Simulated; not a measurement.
# Zn2Te2N4H8, PBE: a self-consistent calculation at fixed positions

Program: an electronic-structure code (development build), plane waves with its own PAW datasets. The cell is a slab in vacuum. It was generated, and needn't be a real material.

## Input

Lengths are in Å, energies in eV and positions fractional. Keys for the starting density, mixing and convergence are left out.

```yaml
crystal:
  lattice:
    - [4.167576, 0.0, 0.0]
    - [0.006985, 6.859606, 0.0]
    - [0.0, 0.0, 21.82078942]
  atoms:
    - { symbol: Zn, position: [0.701093, 0.961585, 0.42400666] }
    - { symbol: Zn, position: [0.178484, 0.455387, 0.39102641] }
    - { symbol: Te, position: [0.703595, 0.334738, 0.4494039] }
    - { symbol: Te, position: [0.181553, 0.828337, 0.36772867] }
    - { symbol: "N", position: [0.693015, 0.838356, 0.50802427] }
    - { symbol: "N", position: [0.94074, 0.350897, 0.62946074] }
    - { symbol: H, position: [0.682609, 0.686918, 0.50738007] }
    - { symbol: H, position: [0.965446, 0.199327, 0.63227133] }
    - { symbol: H, position: [0.905009, 0.871248, 0.5305278] }
    - { symbol: H, position: [0.739993, 0.379653, 0.60733581] }
    - { symbol: "N", position: [0.441807, 0.901252, 0.5481141] }
    - { symbol: "N", position: [0.190017, 0.409814, 0.59050865] }
    - { symbol: H, position: [0.446281, 0.05317, 0.54327156] }
    - { symbol: H, position: [0.199099, 0.542881, 0.59676169] }
    - { symbol: H, position: [0.563614, 0.892108, 0.58787989] }
    - { symbol: H, position: [0.078765, 0.392922, 0.55368333] }
kpoints:
  mp_grid: { grid: [4, 3, 1], shift: [0.5, 0.5, 0.0] }
magnetization:
  spin_polarized: false
scf:
  occupations: { method: fermi_dirac }
hamiltonian:
  pseudopotentials: { kind: paw }
  xc: pbe
basis:
  ecutwfc: 420
efield:
  axis: 3
  dipole_correction: true
  amplitude: -0.035
```

## Result

- Free energy: -22261.6817 eV per cell, -1391.3551 eV per atom (its zero depends on the PAW datasets)
- Energy extrapolated to zero smearing: -22261.6817 eV per cell
- Valence electrons: 84
- k-points at the start of the run: 6
- Spin: not polarised

Electrons near each atom are the smooth valence density's integral over a sphere (radii in Å: Zn 1.40, Te 1.40, N 1.02, H 0.66). The spheres may overlap, only waves up to 11 Å⁻¹ are summed, and the values aren't ionic charges.

| Atom | Electrons |
|---|---|
| Zn 1 | 11.48 |
| Zn 2 | 11.19 |
| Te 3 | 14.25 |
| Te 4 | 14.22 |
| N 5 | 5.53 |
| N 6 | 5.57 |
| H 7 | 0.93 |
| H 8 | 0.93 |
| H 9 | 0.94 |
| H 10 | 1.04 |
| N 11 | 5.48 |
| N 12 | 5.75 |
| H 13 | 0.92 |
| H 14 | 1.18 |
| H 15 | 1.01 |
| H 16 | 1.16 |

Long-wave Fourier components of the smooth valence density, as its integral over the cell times exp(-iG·r), in electrons:

| h k l | d, Å | Re | Im |
|---|---|---|---|
| 0 0 1 | 21.821 | -69.6 | -18.4 |
| 0 0 2 | 10.910 | 34.6 | 27.5 |
| 0 0 3 | 7.274 | 2.20 | -24.3 |
| 0 1 0 | 6.860 | -1.07 | 0.15 |
| 0 1 1 | 6.544 | 8.86 | -3.09 |
| 0 1 -1 | 6.544 | -8.33 | 5.41 |
| 0 1 2 | 5.807 | -7.26 | 1.49 |
| 0 1 -2 | 5.807 | 11.2 | -8.71 |
| 0 0 4 | 5.455 | -24.4 | 13.0 |
| 0 1 3 | 4.990 | -4.55 | 2.25 |
| 0 1 -3 | 4.990 | -5.07 | 6.06 |
| 0 0 5 | 4.364 | 26.9 | -1.14 |
| 0 1 4 | 4.270 | 19.5 | -4.14 |
| 0 1 -4 | 4.270 | -5.69 | 1.81 |

This state isn't known to be the ground state.
